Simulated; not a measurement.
# Ni2Tm4InGe4, r2SCAN: a self-consistent calculation at fixed positions

Program: an electronic-structure code (development build), plane waves with its own PAW datasets. The cell is a crystal's, with a point defect. It was generated, and needn't be a real material.

## Input

Lengths are in Å, energies in eV and positions fractional. Keys for the starting density, mixing and convergence are left out.

```yaml
crystal:
  lattice:
    - [0.038982, 4.174835, -0.011106]
    - [7.625762, -2.016204, 0.081143]
    - [2.148175, 0.038137, -6.624021]
  atoms:
    - { symbol: Ni, position: [0.403205, 0.803556, 0.419949] }
    - { symbol: Tm, position: [0.554335, 0.173607, 0.614701] }
    - { symbol: Tm, position: [0.343882, 0.675093, 0.933527] }
    - { symbol: Tm, position: [0.638889, 0.304007, 0.057805] }
    - { symbol: In, position: [0.009816, 0.006299, 0.008994] }
    - { symbol: Ge, position: [0.201132, 0.393941, 0.745537] }
    - { symbol: Ge, position: [0.801277, 0.625427, 0.265799] }
    - { symbol: Ge, position: [0.028115, 0.149351, 0.329603] }
    - { symbol: Ge, position: [0.930407, 0.874685, 0.676848] }
    - { symbol: Ni, position: [0.221137, 0.438999, 0.368574] }
    - { symbol: Tm, position: [0.782094, 0.575782, 0.649224] }
kpoints:
  mp_grid: { grid: [5, 3, 3], shift: [0.5, 0.0, 0.5] }
magnetization:
  spin_polarized: false
scf:
  occupations: { method: fermi_dirac, width: 0.0172 }
  lower_state_search: standard
hamiltonian:
  pseudopotentials: { kind: paw }
  xc: r2scan
basis:
  ecutwfc: 500
```

## Result

- Free energy: -86203.2314 eV per cell, -7836.6574 eV per atom (its zero depends on the PAW datasets)
- Energy extrapolated to zero smearing: -86203.2015 eV per cell
- Valence electrons: 197
- k-points at the start of the run: 23
- Spin: not polarised

Electrons near each atom are the smooth valence density's integral over a sphere (radii in Å: Ni 1.38, Tm 1.40, In 1.40, Ge 1.40). The spheres may overlap, only waves up to 11 Å⁻¹ are summed, and the values aren't ionic charges.

| Atom | Electrons |
|---|---|
| Ni 1 | 17.17 |
| Tm 2 | 20.96 |
| Tm 3 | 20.98 |
| Tm 4 | 20.99 |
| In 5 | 11.49 |
| Ge 6 | 13.49 |
| Ge 7 | 13.11 |
| Ge 8 | 13.14 |
| Ge 9 | 13.27 |
| Ni 10 | 17.74 |
| Tm 11 | 21.60 |

Long-wave Fourier components of the smooth valence density, as its integral over the cell times exp(-iG·r), in electrons:

| h k l | d, Å | Re | Im |
|---|---|---|---|
| 0 1 0 | 7.295 | -26.9 | -1.01 |
| 0 0 1 | 6.645 | -17.8 | 10.9 |
| 0 1 1 | 5.862 | -7.87 | -4.43 |
| 0 1 -1 | 4.312 | 5.54 | -1.94 |
| 1 0 0 | 4.030 | -7.67 | 1.11 |
| 1 -1 0 | 3.996 | 1.12 | -1.59 |
| 0 2 1 | 3.698 | -4.70 | 6.57 |
| 0 2 0 | 3.647 | -16.7 | -12.6 |
| 1 0 1 | 3.589 | -8.44 | -5.53 |
| 1 -1 -1 | 3.547 | -15.6 | 0.34 |
| 0 1 2 | 3.436 | -8.37 | -6.63 |
| 0 0 2 | 3.322 | 3.20 | -3.90 |
| 1 0 -1 | 3.319 | 5.67 | 4.83 |
| 1 -1 1 | 3.314 | 13.5 | -0.82 |

This state isn't known to be the ground state.
